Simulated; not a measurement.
# Ba2Mn2Cl6, PBEsol: a self-consistent calculation at fixed positions

Program: an electronic-structure code (development build), plane waves with its own PAW datasets. The cell is a known structure type with other elements put in, then strained and with its atoms displaced. It was generated, and needn't be a real material.

## Input

Lengths are in Å, energies in eV and positions fractional. Keys for the starting density, mixing and convergence are left out.

```yaml
crystal:
  lattice:
    - [7.050741, 0.011874, -0.018056]
    - [-3.515087, 5.931842, 0.07166]
    - [-0.014214, 0.056935, 5.497552]
  atoms:
    - { symbol: Ba, position: [0.337717, 0.650346, 0.237113] }
    - { symbol: Ba, position: [0.679654, 0.343694, 0.730195] }
    - { symbol: Mn, position: [0.993514, 0.01395, 0.962145] }
    - { symbol: Mn, position: [0.024581, 0.021808, 0.468916] }
    - { symbol: Cl, position: [0.182006, 0.337041, 0.741933] }
    - { symbol: Cl, position: [0.668343, 0.842385, 0.763818] }
    - { symbol: Cl, position: [0.164599, 0.82054, 0.743138] }
    - { symbol: Cl, position: [0.815474, 0.663427, 0.227577] }
    - { symbol: Cl, position: [0.325819, 0.167691, 0.218503] }
    - { symbol: Cl, position: [0.850223, 0.173555, 0.270519] }
kpoints:
  mp_grid: { grid: [3, 3, 4], shift: [0.0, 0.5, 0.5] }
magnetization:
  spin_polarized: false
scf:
  occupations: { method: fermi_dirac }
  lower_state_search: "off"
hamiltonian:
  pseudopotentials: { kind: paw }
  xc: pbesol
basis:
  ecutwfc: 420
```

## Result

- Free energy: -25839.2883 eV per cell, -2583.9288 eV per atom (its zero depends on the PAW datasets)
- Energy extrapolated to zero smearing: -25839.1088 eV per cell
- Valence electrons: 92
- k-points at the start of the run: 18
- Spin: not polarised

Electrons near each atom are the smooth valence density's integral over a sphere (radii in Å: Ba 1.40, Mn 1.40, Cl 1.28). The spheres may overlap, only waves up to 11 Å⁻¹ are summed, and the values aren't ionic charges.

| Atom | Electrons |
|---|---|
| Ba 1 | 7.29 |
| Ba 2 | 7.28 |
| Mn 3 | 14.70 |
| Mn 4 | 14.66 |
| Cl 5 | 6.31 |
| Cl 6 | 6.28 |
| Cl 7 | 6.22 |
| Cl 8 | 6.23 |
| Cl 9 | 6.29 |
| Cl 10 | 6.30 |

Long-wave Fourier components of the smooth valence density, as its integral over the cell times exp(-iG·r), in electrons:

| h k l | d, Å | Re | Im |
|---|---|---|---|
| 1 0 0 | 6.072 | 25.8 | -1.53 |
| 1 -1 0 | 6.053 | 27.3 | 2.75 |
| 0 1 0 | 5.937 | 23.9 | -3.25 |
| 0 0 1 | 5.497 | 0.74 | 0.72 |
| 1 -1 -1 | 4.100 | 0.36 | 2.32 |
| 1 0 1 | 4.088 | -2.11 | 2.01 |
| 0 1 1 | 4.076 | 0.01 | 3.04 |
| 1 0 -1 | 4.062 | 0.27 | 0.82 |
| 1 -1 1 | 4.039 | 2.27 | -0.08 |
| 0 1 -1 | 3.992 | 0.37 | 1.30 |
| 2 -1 0 | 3.525 | 22.5 | -0.64 |
| 1 1 0 | 3.456 | 22.2 | -4.30 |
| 1 -2 0 | 3.446 | 22.2 | 4.33 |
| 2 0 0 | 3.036 | 5.30 | -1.90 |

This state isn't known to be the ground state.
